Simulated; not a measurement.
# Cd4Pd4Eu4, PBE: a self-consistent calculation at fixed positions

Program: an electronic-structure code (development build), plane waves with its own PAW datasets. The cell is strained, with displaced atoms. It was generated, and needn't be a real material.

## Input

Lengths are in Å, energies in eV and positions fractional. Keys for the starting density, mixing and convergence are left out.

```yaml
crystal:
  lattice:
    - [7.715571, 0.020358, -0.004647]
    - [0.012003, 4.551786, 0.034243]
    - [-0.005381, 0.067248, 8.842845]
  atoms:
    - { symbol: Cd, position: [0.140727, 0.254588, 0.063264] }
    - { symbol: Cd, position: [0.36594, 0.743219, 0.566209] }
    - { symbol: Cd, position: [0.637929, 0.232776, 0.440744] }
    - { symbol: Cd, position: [0.857434, 0.749541, 0.935522] }
    - { symbol: Pd, position: [0.270053, 0.244679, 0.374996] }
    - { symbol: Pd, position: [0.233814, 0.756537, 0.873917] }
    - { symbol: Pd, position: [0.767262, 0.247273, 0.122179] }
    - { symbol: Pd, position: [0.731759, 0.746541, 0.625956] }
    - { symbol: Eu, position: [0.026027, 0.255414, 0.679687] }
    - { symbol: Eu, position: [0.469341, 0.75438, 0.178346] }
    - { symbol: Eu, position: [0.536403, 0.25512, 0.816796] }
    - { symbol: Eu, position: [0.975377, 0.752843, 0.312164] }
kpoints:
  mp_grid: { grid: [3, 4, 2], shift: [0.5, 0.0, 0.5] }
magnetization:
  spin_polarized: false
scf:
  occupations: { method: fermi_dirac }
  lower_state_search: "off"
hamiltonian:
  pseudopotentials: { kind: paw }
  xc: pbe
basis:
  ecutwfc: 420
```

## Result

- Free energy: -95955.6052 eV per cell, -7996.3004 eV per atom (its zero depends on the PAW datasets)
- Energy extrapolated to zero smearing: -95953.7620 eV per cell
- Valence electrons: 220
- k-points at the start of the run: 12
- Spin: not polarised

Electrons near each atom are the smooth valence density's integral over a sphere (radii in Å: Cd 1.40, Pd 1.40, Eu 1.40). The spheres may overlap, only waves up to 11 Å⁻¹ are summed, and the values aren't ionic charges.

| Atom | Electrons |
|---|---|
| Cd 1 | 18.74 |
| Cd 2 | 18.74 |
| Cd 3 | 18.74 |
| Cd 4 | 18.75 |
| Pd 5 | 17.18 |
| Pd 6 | 17.17 |
| Pd 7 | 17.18 |
| Pd 8 | 17.20 |
| Eu 9 | 14.64 |
| Eu 10 | 14.65 |
| Eu 11 | 14.66 |
| Eu 12 | 14.65 |

Long-wave Fourier components of the smooth valence density, as its integral over the cell times exp(-iG·r), in electrons:

| h k l | d, Å | Re | Im |
|---|---|---|---|
| 0 0 1 | 8.842 | 0.65 | 1.15 |
| 1 0 0 | 7.715 | -1.23 | 0.85 |
| 1 0 -1 | 5.817 | 26.3 | 1.09 |
| 1 0 1 | 5.810 | 22.4 | -0.70 |
| 0 1 0 | 4.551 | 1.34 | 0.08 |
| 0 0 2 | 4.421 | 12.9 | -2.19 |
| 0 1 1 | 4.072 | -21.8 | -1.42 |
| 0 1 -1 | 4.022 | 20.0 | 3.11 |
| 1 1 0 | 3.929 | -0.59 | 0.48 |
| 1 -1 0 | 3.911 | -1.48 | 1.43 |
| 2 0 0 | 3.858 | -21.3 | -0.45 |
| 1 0 -2 | 3.838 | -15.8 | 0.58 |
| 1 0 2 | 3.834 | 12.8 | 1.22 |
| 1 1 1 | 3.607 | 0.46 | 0.40 |

This state isn't known to be the ground state.
